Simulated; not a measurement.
# SrN2C, HSE06: a self-consistent calculation at fixed positions

Program: an electronic-structure code (development build), plane waves with its own PAW datasets. The cell is strained, with displaced atoms. It was generated, and needn't be a real material.

## Input

Lengths are in Å, energies in eV and positions fractional. Keys for the starting density, mixing and convergence are left out.

```yaml
crystal:
  lattice:
    - [2.137744, 3.609064, 0.116051]
    - [-1.979855, 3.517907, 0.112358]
    - [-2.027829, 1.308508, 5.118976]
  atoms:
    - { symbol: Sr, position: [0.482734, 0.997325, 0.500647] }
    - { symbol: "N", position: [0.112859, 0.822099, 0.246405] }
    - { symbol: "N", position: [0.908488, 0.160582, 0.756417] }
    - { symbol: C, position: [0.997571, 0.005087, 0.994537] }
kpoints:
  mp_grid: { grid: [3, 4, 2], shift: [0, 0, 0] }
magnetization:
  spin_polarized: false
scf:
  occupations: { method: fermi_dirac }
hamiltonian:
  pseudopotentials: { kind: paw }
  xc: hse06
basis:
  ecutwfc: 420
```

## Result

The hybrid ran on the mesh above. Its free energy and density were then corrected to a 5×6×4 mesh, by adding the change that a PBE run showed between the two meshes.

- Free energy: -4568.6256 eV per cell, -1142.1564 eV per atom (its zero depends on the PAW datasets)
- Valence electrons: 24
- k-points at the start of the run: 14
- Spin: not polarised

Electrons near each atom are the smooth valence density's integral over a sphere (radii in Å: Sr 1.40, N 1.02, C 1.06). The spheres may overlap, only waves up to 11 Å⁻¹ are summed, and the values aren't ionic charges.

| Atom | Electrons |
|---|---|
| Sr 1 | 7.99 |
| N 2 | 5.22 |
| N 3 | 5.36 |
| C 4 | 5.08 |

Long-wave Fourier components of the smooth valence density, as the integral over the cell of the density times exp(-iG·r), in electrons:

| h k l | d, Å | Re | Im |
|---|---|---|---|
| 0 0 1 | 5.075 | -3.85 | 0.08 |
| 1 0 0 | 3.559 | 3.34 | -0.99 |
| 0 1 1 | 3.430 | 3.96 | 0.26 |
| 1 1 0 | 3.414 | 4.17 | -0.81 |
| 1 1 1 | 3.304 | 10.8 | 0.59 |
| 1 0 -1 | 3.237 | 12.0 | 0.24 |
| 0 1 0 | 3.138 | 10.6 | 0.20 |
| 1 0 1 | 2.671 | 2.17 | 0.79 |
| 0 1 2 | 2.616 | 3.02 | 0.03 |
| 0 0 2 | 2.537 | -0.58 | 0.21 |
| 1 1 -1 | 2.518 | 3.08 | 0.38 |
| 1 1 2 | 2.390 | -6.79 | -0.12 |
| 1 0 -2 | 2.297 | -5.72 | -0.29 |
| 0 1 -1 | 2.260 | -6.07 | -0.47 |

This state isn't known to be the ground state.
